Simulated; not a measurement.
# Bi2Cl4Cu2Se2, r2SCAN: a self-consistent calculation at fixed positions

Program: an electronic-structure code (development build), plane waves with its own PAW datasets. The cell is a known structure type with other elements put in, then strained and with its atoms displaced. It was generated, and needn't be a real material.

## Input

Lengths are in Å, energies in eV and positions fractional. Keys for the starting density, mixing and convergence are left out.

```yaml
crystal:
  lattice:
    - [3.841893, -0.018183, 0.012242]
    - [1.950234, -6.16649, 0.175494]
    - [-0.026517, 0.227765, -8.673009]
  atoms:
    - { symbol: Bi, position: [0.287896, 0.39801, 0.724816] }
    - { symbol: Bi, position: [0.703897, 0.588086, 0.260777] }
    - { symbol: Cl, position: [0.323567, 0.317767, 0.421902] }
    - { symbol: Cl, position: [0.694239, 0.675689, 0.946143] }
    - { symbol: Cl, position: [0.698012, 0.710678, 0.535275] }
    - { symbol: Cl, position: [0.328259, 0.292188, 0.059524] }
    - { symbol: Cu, position: [0.098387, 0.976774, 0.48953] }
    - { symbol: Cu, position: [0.011713, 0.029448, 0.982904] }
    - { symbol: Se, position: [0.928842, 0.15347, 0.759138] }
    - { symbol: Se, position: [0.988254, 0.887612, 0.242028] }
kpoints:
  mp_grid: { grid: [5, 3, 2], shift: [0.5, 0.5, 0.0] }
magnetization:
  spin_polarized: false
scf:
  occupations: { method: fermi_dirac }
  lower_state_search: "off"
hamiltonian:
  pseudopotentials: { kind: paw }
  xc: r2scan
basis:
  ecutwfc: 500
```

## Result

- Free energy: -53379.0543 eV per cell, -5337.9054 eV per atom (its zero depends on the PAW datasets)
- Energy extrapolated to zero smearing: -53379.0538 eV per cell
- Valence electrons: 128
- k-points at the start of the run: 16
- Spin: not polarised

Electrons near each atom are the smooth valence density's integral over a sphere (radii in Å: Bi 1.40, Cl 1.28, Cu 1.40, Se 1.40). The spheres may overlap, only waves up to 11 Å⁻¹ are summed, and the values aren't ionic charges.

| Atom | Electrons |
|---|---|
| Bi 1 | 12.85 |
| Bi 2 | 12.78 |
| Cl 3 | 6.28 |
| Cl 4 | 6.24 |
| Cl 5 | 6.35 |
| Cl 6 | 6.28 |
| Cu 7 | 18.53 |
| Cu 8 | 18.65 |
| Se 9 | 15.61 |
| Se 10 | 15.30 |

Long-wave Fourier components of the smooth valence density, as its integral over the cell times exp(-iG·r), in electrons:

| h k l | d, Å | Re | Im |
|---|---|---|---|
| 0 0 1 | 8.663 | -1.29 | -1.26 |
| 0 1 0 | 6.151 | 25.3 | -4.08 |
| 0 1 -1 | 5.147 | -23.9 | -5.38 |
| 0 1 1 | 4.893 | 28.4 | -7.00 |
| 0 0 2 | 4.332 | 1.13 | 5.86 |
| 1 1 0 | 3.677 | 29.8 | -8.22 |
| 1 0 0 | 3.657 | 39.8 | -3.73 |
| 0 1 -2 | 3.635 | 25.4 | -1.54 |
| 0 1 2 | 3.455 | 24.2 | 8.29 |
| 1 1 -1 | 3.411 | 1.39 | -0.49 |
| 1 0 1 | 3.382 | 11.1 | 9.57 |
| 1 1 1 | 3.358 | 4.52 | 3.62 |
| 1 0 -1 | 3.357 | -2.84 | 7.57 |
| 0 2 0 | 3.075 | 20.7 | -0.08 |

This state isn't known to be the ground state.
